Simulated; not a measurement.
# Ge4Ta4Ga4, r2SCAN: a self-consistent calculation at fixed positions

Program: an electronic-structure code (development build), plane waves with its own PAW datasets. The cell is a known structure type with other elements put in, then strained and with its atoms displaced. It was generated, and needn't be a real material.

## Input

Lengths are in Å, energies in eV and positions fractional. Keys for the starting density, mixing and convergence are left out.

```yaml
crystal:
  lattice:
    - [6.573938, -0.017929, 0.034841]
    - [-0.010553, 3.89621, -0.015057]
    - [0.039942, -0.029326, 7.650651]
  atoms:
    - { symbol: Ge, position: [0.774313, 0.22424, 0.625735] }
    - { symbol: Ge, position: [0.740577, 0.752654, 0.13045] }
    - { symbol: Ge, position: [0.280161, 0.259596, 0.875054] }
    - { symbol: Ge, position: [0.2084, 0.742252, 0.348125] }
    - { symbol: Ta, position: [0.023476, 0.250072, 0.176374] }
    - { symbol: Ta, position: [0.49055, 0.7488, 0.670814] }
    - { symbol: Ta, position: [0.536058, 0.245752, 0.3149] }
    - { symbol: Ta, position: [0.985003, 0.735013, 0.827886] }
    - { symbol: Ga, position: [0.156597, 0.223083, 0.569821] }
    - { symbol: Ga, position: [0.345758, 0.742653, 0.073349] }
    - { symbol: Ga, position: [0.640597, 0.249438, 0.944177] }
    - { symbol: Ga, position: [0.864288, 0.782113, 0.434169] }
kpoints:
  mp_grid: { grid: [3, 5, 3], shift: [0.5, 0.5, 0.0] }
magnetization:
  spin_polarized: false
scf:
  occupations: { method: fermi_dirac, width: 0.0171 }
  lower_state_search: "off"
hamiltonian:
  pseudopotentials: { kind: paw }
  xc: r2scan
basis:
  ecutwfc: 500
```

## Result

- Free energy: -72145.8944 eV per cell, -6012.1579 eV per atom (its zero depends on the PAW datasets)
- Energy extrapolated to zero smearing: -72145.8930 eV per cell
- Valence electrons: 160
- k-points at the start of the run: 23
- Spin: not polarised

Electrons near each atom are the smooth valence density's integral over a sphere (radii in Å: Ge 1.40, Ta 1.40, Ga 1.40). The spheres may overlap, only waves up to 11 Å⁻¹ are summed, and the values aren't ionic charges.

| Atom | Electrons |
|---|---|
| Ge 1 | 13.44 |
| Ge 2 | 13.49 |
| Ge 3 | 13.43 |
| Ge 4 | 13.47 |
| Ta 5 | 11.20 |
| Ta 6 | 11.03 |
| Ta 7 | 11.02 |
| Ta 8 | 11.02 |
| Ga 9 | 12.32 |
| Ga 10 | 12.46 |
| Ga 11 | 12.35 |
| Ga 12 | 12.50 |

Long-wave Fourier components of the smooth valence density, as its integral over the cell times exp(-iG·r), in electrons:

| h k l | d, Å | Re | Im |
|---|---|---|---|
| 0 0 1 | 7.650 | 2.07 | -3.24 |
| 1 0 0 | 6.574 | 2.36 | 0.20 |
| 1 0 1 | 5.012 | -12.3 | -4.20 |
| 1 0 -1 | 4.960 | -12.1 | 0.14 |
| 0 1 0 | 3.896 | 3.47 | 0.02 |
| 0 0 2 | 3.825 | 3.03 | -3.17 |
| 0 1 -1 | 3.483 | -24.5 | -0.27 |
| 0 1 1 | 3.461 | 14.0 | 0.32 |
| 1 -1 0 | 3.360 | 1.47 | -0.48 |
| 1 1 0 | 3.344 | 2.06 | 7.27 |
| 1 0 2 | 3.321 | 13.5 | 4.29 |
| 1 0 -2 | 3.291 | -14.8 | 0.73 |
| 2 0 0 | 3.287 | -20.7 | -2.39 |
| 1 -1 1 | 3.090 | -2.56 | 0.61 |

This state isn't known to be the ground state.
